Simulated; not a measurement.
# Cu2O6C2H4, PBE: a self-consistent calculation at fixed positions

Program: an electronic-structure code (development build), plane waves with its own PAW datasets. The cell comes from a database entry, at a slightly scaled volume.

## Input

Lengths are in Å, energies in eV and positions fractional. Keys for the starting density, mixing and convergence are left out.

```yaml
crystal:
  lattice:
    - [3.259098, 0.0, 0.0]
    - [0.0, 5.941796, 0.0]
    - [-1.483173, 0.0, 7.096438]
  atoms:
    - { symbol: Cu, position: [0.5, 0.5, 0.5] }
    - { symbol: Cu, position: [0.5, 0.0, 0.5] }
    - { symbol: O, position: [0.106, 0.75, 0.4409] }
    - { symbol: O, position: [0.894, 0.25, 0.5591] }
    - { symbol: O, position: [0.4246, 0.4397, 0.2293] }
    - { symbol: O, position: [0.5754, 0.9397, 0.7707] }
    - { symbol: O, position: [0.5754, 0.5603, 0.7707] }
    - { symbol: O, position: [0.4246, 0.0603, 0.2293] }
    - { symbol: C, position: [0.4161, 0.25, 0.1517] }
    - { symbol: C, position: [0.5839, 0.75, 0.8483] }
    - { symbol: H, position: [0.399762, 0.25, 0.002705] }
    - { symbol: H, position: [0.600238, 0.75, 0.997295] }
    - { symbol: H, position: [0.048, 0.75, 0.317] }
    - { symbol: H, position: [0.952, 0.25, 0.683] }
kpoints:
  mp_grid: { grid: [6, 3, 3], shift: [0.0, 0.0, 0.5] }
magnetization:
  spin_polarized: false
scf:
  occupations: { method: fermi_dirac }
  lower_state_search: "off"
hamiltonian:
  pseudopotentials: { kind: paw }
  xc: pbe
basis:
  ecutwfc: 420
```

## Result

- Free energy: -17215.7247 eV per cell, -1229.6946 eV per atom (its zero depends on the PAW datasets)
- Energy extrapolated to zero smearing: -17215.6061 eV per cell
- Valence electrons: 86
- k-points at the start of the run: 20
- Spin: not polarised

Electrons near each atom are the smooth valence density's integral over a sphere (radii in Å: Cu 1.40, O 0.95, C 1.06, H 0.66). The spheres may overlap, only waves up to 11 Å⁻¹ are summed, and the values aren't ionic charges.

| Atom | Electrons |
|---|---|
| Cu 1 | 19.00 |
| Cu 2 | 19.00 |
| O 3 | 5.93 |
| O 4 | 5.93 |
| O 5 | 5.96 |
| O 6 | 5.96 |
| O 7 | 5.96 |
| O 8 | 5.96 |
| C 9 | 5.62 |
| C 10 | 5.62 |
| H 11 | 0.90 |
| H 12 | 0.90 |
| H 13 | 1.32 |
| H 14 | 1.32 |

Long-wave Fourier components of the smooth valence density, as its integral over the cell times exp(-iG·r), in electrons:

| h k l | d, Å | Re | Im |
|---|---|---|---|
| 0 0 1 | 7.096 | -38.3 | 0.00 |
| 0 1 1 | 4.556 | -7.38 | 0.00 |
| 0 1 -1 | 4.556 | 7.38 | 0.00 |
| 0 0 2 | 3.548 | 18.6 | 0.00 |
| 1 0 0 | 3.190 | -42.7 | 0.00 |
| 1 0 -1 | 3.162 | 29.3 | 0.00 |
| 0 1 2 | 3.046 | -12.8 | 0.00 |
| 0 1 -2 | 3.046 | 12.8 | 0.00 |
| 0 2 0 | 2.971 | 26.4 | 0.00 |
| 1 1 0 | 2.811 | -0.04 | 0.00 |
| 1 -1 0 | 2.811 | 0.04 | 0.00 |
| 1 1 -1 | 2.791 | -18.7 | 0.00 |
| 1 -1 -1 | 2.791 | 18.7 | 0.00 |
| 0 2 1 | 2.740 | -21.2 | 0.00 |

This state isn't known to be the ground state.
